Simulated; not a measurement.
# EuAl2Si2, a composed functional: a self-consistent calculation at fixed positions

Program: an electronic-structure code (development build), plane waves with its own PAW datasets. The cell is a known structure type with other elements put in, then strained and with its atoms displaced. It was generated, and needn't be a real material.

## Input

Lengths are in Å, energies in eV and positions fractional. Keys for the starting density, mixing and convergence are left out.

```yaml
crystal:
  lattice:
    - [2.109768, 3.660551, -0.018621]
    - [-2.16424, 3.692, 0.019861]
    - [-0.060668, 0.001129, 6.754857]
  atoms:
    - { symbol: Eu, position: [0.951488, 0.9974, 0.008682], spin: 7.0 }
    - { symbol: Al, position: [0.208672, 0.322525, 0.647673] }
    - { symbol: Al, position: [0.622914, 0.670129, 0.324237] }
    - { symbol: Si, position: [0.305804, 0.402782, 0.257307] }
    - { symbol: Si, position: [0.703388, 0.684221, 0.747955] }
kpoints:
  mp_grid: { grid: [3, 3, 2], shift: [0, 0, 0] }
magnetization:
  spin_polarized: true
scf:
  occupations: { method: gaussian, width: 0.0624 }
hamiltonian:
  pseudopotentials: { kind: paw }
  xc: { exchange: pbe, correlation: pbe, exx: { coeff: 0.068 } }
basis:
  ecutwfc: 420
```

## Result

The hybrid ran on the mesh above. Its free energy and density were then corrected to a 5×5×3 mesh, by adding the change that a PBE run showed between the two meshes.

- Free energy: -11113.0135 eV per cell, -2222.6027 eV per atom (its zero depends on the PAW datasets)
- Valence electrons: 31
- k-points at the start of the run: 10
- Spin: collinear
- Total spin moment of the cell: about 6.9 μB

Electrons near each atom are the smooth valence density's integral over a sphere (radii in Å: Eu 1.40, Al 1.40, Si 1.40). The spheres may overlap, only waves up to 11 Å⁻¹ are summed, and the values aren't ionic charges. The spin moments are the program's own, from other spheres that don't overlap.

| Atom | Electrons | Spin moment, μB |
|---|---|---|
| Eu 1 | 14.94 | 6.58 |
| Al 2 | 2.26 | 0.00 |
| Al 3 | 2.17 | 0.00 |
| Si 4 | 3.54 | -0.02 |
| Si 5 | 3.56 | -0.01 |

Long-wave Fourier components of the smooth valence density, as its integral over the cell times exp(-iG·r), in electrons:

| h k l | d, Å | Re | Im |
|---|---|---|---|
| 0 0 1 | 6.754 | 12.4 | -0.98 |
| 0 1 0 | 3.718 | 8.26 | 0.84 |
| 1 1 0 | 3.676 | 7.79 | 3.50 |
| 1 0 0 | 3.671 | 9.35 | 3.25 |
| 0 0 2 | 3.377 | 6.96 | -1.23 |
| 0 1 1 | 3.279 | 9.76 | 0.34 |
| 1 0 -1 | 3.246 | 11.6 | 3.10 |
| 0 1 -1 | 3.236 | 11.7 | 0.24 |
| 1 1 1 | 3.229 | 12.0 | 1.76 |
| 1 1 -1 | 3.229 | 8.50 | 5.02 |
| 1 0 1 | 3.205 | 8.33 | 3.41 |
| 0 1 2 | 2.520 | 8.78 | -1.05 |
| 1 0 -2 | 2.505 | 7.83 | 3.40 |
| 1 1 2 | 2.487 | 8.52 | 1.70 |

This state isn't known to be the ground state.
